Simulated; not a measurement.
# Ni8Zn8, PBE: a self-consistent calculation at fixed positions

Program: an electronic-structure code (development build), plane waves with its own PAW datasets. The cell is a slab in vacuum. It was generated, and needn't be a real material.

## Input

Lengths are in Å, energies in eV and positions fractional. Keys for the starting density, mixing and convergence are left out.

```yaml
crystal:
  lattice:
    - [3.329346, 0.0, 0.0]
    - [1.575347, 4.296721, 0.0]
    - [0.0, 0.0, 29.08260932]
  atoms:
    - { symbol: Ni, position: [0.209874, 0.700564, 0.35028842], spin: 2.0 }
    - { symbol: Ni, position: [0.155507, 0.703359, 0.47084711], spin: 2.0 }
    - { symbol: Ni, position: [0.175668, 0.716656, 0.58827259], spin: 2.0 }
    - { symbol: Ni, position: [0.190188, 0.709813, 0.70772911], spin: 2.0 }
    - { symbol: Ni, position: [0.85242, 0.302359, 0.29499007], spin: 2.0 }
    - { symbol: Ni, position: [0.879413, 0.307752, 0.40666477], spin: 2.0 }
    - { symbol: Ni, position: [0.901887, 0.282055, 0.52833897], spin: 2.0 }
    - { symbol: Ni, position: [0.916582, 0.290237, 0.64815539], spin: 2.0 }
    - { symbol: Zn, position: [0.458977, 0.101223, 0.35413309] }
    - { symbol: Zn, position: [0.469971, 0.123507, 0.47437105] }
    - { symbol: Zn, position: [0.467484, 0.13361, 0.58678887] }
    - { symbol: Zn, position: [0.526742, 0.13095, 0.70493829] }
    - { symbol: Zn, position: [0.582419, 0.864586, 0.29227089] }
    - { symbol: Zn, position: [0.565778, 0.863797, 0.4128704] }
    - { symbol: Zn, position: [0.600773, 0.886918, 0.53262101] }
    - { symbol: Zn, position: [0.595853, 0.89282, 0.64750975] }
kpoints:
  mp_grid: { grid: [6, 4, 1], shift: [0.5, 0.0, 0.0] }
magnetization:
  spin_polarized: true
scf:
  occupations: { method: cold, width: 0.0628 }
hamiltonian:
  pseudopotentials: { kind: paw }
  xc: pbe
efield:
  axis: 3
  dipole_correction: true
basis:
  ecutwfc: 420
```

## Result

- Free energy: -73259.3217 eV per cell, -4578.7076 eV per atom (its zero depends on the PAW datasets)
- Energy extrapolated to zero smearing: -73259.3226 eV per cell
- Valence electrons: 240
- k-points at the start of the run: 12
- Spin: collinear, with every site's spin moment under 0.01 μB

Electrons near each atom are the smooth valence density's integral over a sphere (radii in Å: Ni 1.38, Zn 1.40). The spheres may overlap, only waves up to 11 Å⁻¹ are summed, and the values aren't ionic charges.

| Atom | Electrons |
|---|---|
| Ni 1 | 17.70 |
| Ni 2 | 17.61 |
| Ni 3 | 17.67 |
| Ni 4 | 17.40 |
| Ni 5 | 17.41 |
| Ni 6 | 17.57 |
| Ni 7 | 17.74 |
| Ni 8 | 17.66 |
| Zn 9 | 12.36 |
| Zn 10 | 12.23 |
| Zn 11 | 12.48 |
| Zn 12 | 11.80 |
| Zn 13 | 11.63 |
| Zn 14 | 12.23 |
| Zn 15 | 12.58 |
| Zn 16 | 12.35 |

Long-wave Fourier components of the smooth valence density, as its integral over the cell times exp(-iG·r), in electrons:

| h k l | d, Å | Re | Im |
|---|---|---|---|
| 0 0 1 | 29.083 | -161 | -0.08 |
| 0 0 2 | 14.541 | 13.6 | -0.17 |
| 0 0 3 | 9.694 | 53.8 | 1.24 |
| 0 0 4 | 7.271 | -14.5 | -3.00 |
| 0 0 5 | 5.816 | -32.3 | 4.24 |
| 0 0 6 | 4.847 | 17.5 | -3.85 |
| 0 1 0 | 4.297 | 22.7 | 0.52 |
| 0 1 1 | 4.251 | -21.6 | 4.25 |
| 0 1 -1 | 4.251 | -10.7 | -3.58 |
| 0 0 7 | 4.155 | 18.7 | 2.16 |
| 0 1 2 | 4.121 | 2.47 | -6.20 |
| 0 1 -2 | 4.121 | 4.60 | 3.98 |
| 0 1 3 | 3.928 | 12.6 | 3.30 |
| 0 1 -3 | 3.928 | -6.31 | -3.51 |

This state isn't known to be the ground state.
